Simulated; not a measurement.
# NiSnF6, PBEsol: a self-consistent calculation at fixed positions

Program: an electronic-structure code (development build), plane waves with its own PAW datasets. The cell is strained, with displaced atoms. It was generated, and needn't be a real material.

## Input

Lengths are in Å, energies in eV and positions fractional. Keys for the starting density, mixing and convergence are left out.

```yaml
crystal:
  lattice:
    - [2.626829, 4.487685, 0.125709]
    - [-2.622933, 4.485436, -0.01668]
    - [-2.49744, 1.550445, 4.624525]
  atoms:
    - { symbol: Ni, position: [0.50137, 0.986328, 0.505768] }
    - { symbol: Sn, position: [0.002274, 0.993365, 0.001904] }
    - { symbol: F, position: [0.428523, 0.557652, 0.240519] }
    - { symbol: F, position: [0.022246, 0.175927, 0.244843] }
    - { symbol: F, position: [0.810907, 0.755686, 0.255539] }
    - { symbol: F, position: [0.585768, 0.435049, 0.755061] }
    - { symbol: F, position: [0.974701, 0.828588, 0.750385] }
    - { symbol: F, position: [0.192748, 0.226416, 0.751114] }
kpoints:
  mp_grid: { grid: [4, 5, 4], shift: [0.0, 0.5, 0.5] }
magnetization:
  spin_polarized: false
scf:
  occupations: { method: fermi_dirac, width: 0.0161 }
  lower_state_search: "off"
hamiltonian:
  pseudopotentials: { kind: paw }
  xc: pbesol
basis:
  ecutwfc: 420
```

## Result

- Free energy: -16554.1618 eV per cell, -2069.2702 eV per atom (its zero depends on the PAW datasets)
- Energy extrapolated to zero smearing: -16554.1442 eV per cell
- Valence electrons: 74
- k-points at the start of the run: 40
- Spin: not polarised

Electrons near each atom are the smooth valence density's integral over a sphere (radii in Å: Ni 1.38, Sn 1.40, F 0.96). The spheres may overlap, only waves up to 11 Å⁻¹ are summed, and the values aren't ionic charges.

| Atom | Electrons |
|---|---|
| Ni 1 | 16.54 |
| Sn 2 | 12.80 |
| F 3 | 6.63 |
| F 4 | 6.65 |
| F 5 | 6.66 |
| F 6 | 6.64 |
| F 7 | 6.66 |
| F 8 | 6.67 |

Long-wave Fourier components of the smooth valence density, as the integral over the cell of the density times exp(-iG·r), in electrons:

| h k l | d, Å | Re | Im |
|---|---|---|---|
| 0 0 1 | 4.671 | -4.36 | 0.45 |
| 1 0 0 | 4.384 | 0.86 | 0.54 |
| 0 1 1 | 4.265 | 0.50 | 0.13 |
| 1 1 0 | 4.242 | 0.26 | -1.69 |
| 0 1 0 | 3.864 | 19.5 | 1.38 |
| 1 1 1 | 3.820 | 20.0 | 0.74 |
| 1 0 -1 | 3.704 | 19.7 | -0.05 |
| 1 0 1 | 2.853 | 23.7 | -0.97 |
| 1 1 -1 | 2.729 | 24.8 | 1.28 |
| 0 1 2 | 2.725 | 23.7 | 0.70 |
| 1 -1 -1 | 2.622 | 6.93 | -0.64 |
| 1 2 1 | 2.598 | 6.06 | 1.38 |
| 2 1 0 | 2.598 | 5.80 | 1.27 |
| 0 1 -1 | 2.421 | -10.2 | -2.11 |

This state isn't known to be the ground state. Spin polarisation was switched off, and a magnetic state may lie much lower.
